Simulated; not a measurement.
# AgC2Re, r2SCAN +U: a self-consistent calculation at fixed positions

Program: an electronic-structure code (development build), plane waves with its own PAW datasets. The cell is a known structure type with other elements put in, then strained and with its atoms displaced. It was generated, and needn't be a real material.

## Input

Lengths are in Å, energies in eV and positions fractional. Keys for the starting density, mixing and convergence are left out.

```yaml
crystal:
  lattice:
    - [3.137564, 0.059536, -0.077879]
    - [-1.517222, 2.561411, 0.071902]
    - [-1.710389, 0.911563, 6.306633]
  atoms:
    - { symbol: Ag, position: [0.075036, 0.98046, 0.01813] }
    - { symbol: C, position: [0.050695, 0.722057, 0.353785] }
    - { symbol: C, position: [0.857687, 0.089335, 0.684072] }
    - { symbol: Re, position: [0.477041, 0.399012, 0.467244] }
kpoints:
  mp_grid: { grid: [7, 7, 3], shift: [0.0, 0.5, 0.0] }
magnetization:
  spin_polarized: false
scf:
  occupations: { method: gaussian, width: 0.2706 }
  lower_state_search: "off"
hamiltonian:
  pseudopotentials: { kind: paw }
  xc: r2scan
  hubbard:
    projectors: all-electron-ortho-atomic
    sites: [{ species: Re, l: d, u_eff: 1.16 }]
basis:
  ecutwfc: 500
```

## Result

- Free energy: -18981.2719 eV per cell, -4745.3180 eV per atom (its zero depends on the PAW datasets)
- Energy extrapolated to zero smearing: -18981.2520 eV per cell
- Valence electrons: 42
- k-points at the start of the run: 74
- Spin: not polarised

Electrons near each atom are the smooth valence density's integral over a sphere (radii in Å: Ag 1.40, C 1.06, Re 1.40). The spheres may overlap, only waves up to 11 Å⁻¹ are summed, and the values aren't ionic charges.

| Atom | Electrons |
|---|---|
| Ag 1 | 18.21 |
| C 2 | 4.46 |
| C 3 | 3.74 |
| Re 4 | 14.70 |

Eigenvalues of the Hubbard occupation matrices (for one spin):

- Re 4 5d: 0.51 0.53 0.54 0.58 0.61

Long-wave Fourier components of the smooth valence density, as its integral over the cell times exp(-iG·r), in electrons:

| h k l | d, Å | Re | Im |
|---|---|---|---|
| 0 0 1 | 6.249 | 0.89 | -4.10 |
| 0 0 2 | 3.125 | 18.1 | 1.16 |
| 1 0 0 | 2.689 | 6.42 | -5.31 |
| 1 0 -1 | 2.642 | 18.0 | -4.22 |
| 1 -1 -1 | 2.629 | 8.40 | -1.31 |
| 0 1 0 | 2.555 | 6.73 | -1.73 |
| 0 1 1 | 2.513 | 17.3 | 6.00 |
| 1 -1 0 | 2.500 | 14.0 | -9.12 |
| 1 -1 -2 | 2.354 | 10.6 | -8.19 |
| 1 0 1 | 2.328 | 11.0 | -4.13 |
| 0 1 -1 | 2.241 | 12.1 | 2.56 |
| 1 0 -2 | 2.239 | 1.60 | -2.30 |
| 0 1 2 | 2.158 | 3.81 | -6.51 |
| 1 -1 1 | 2.100 | 0.30 | -3.49 |

This state isn't known to be the ground state.
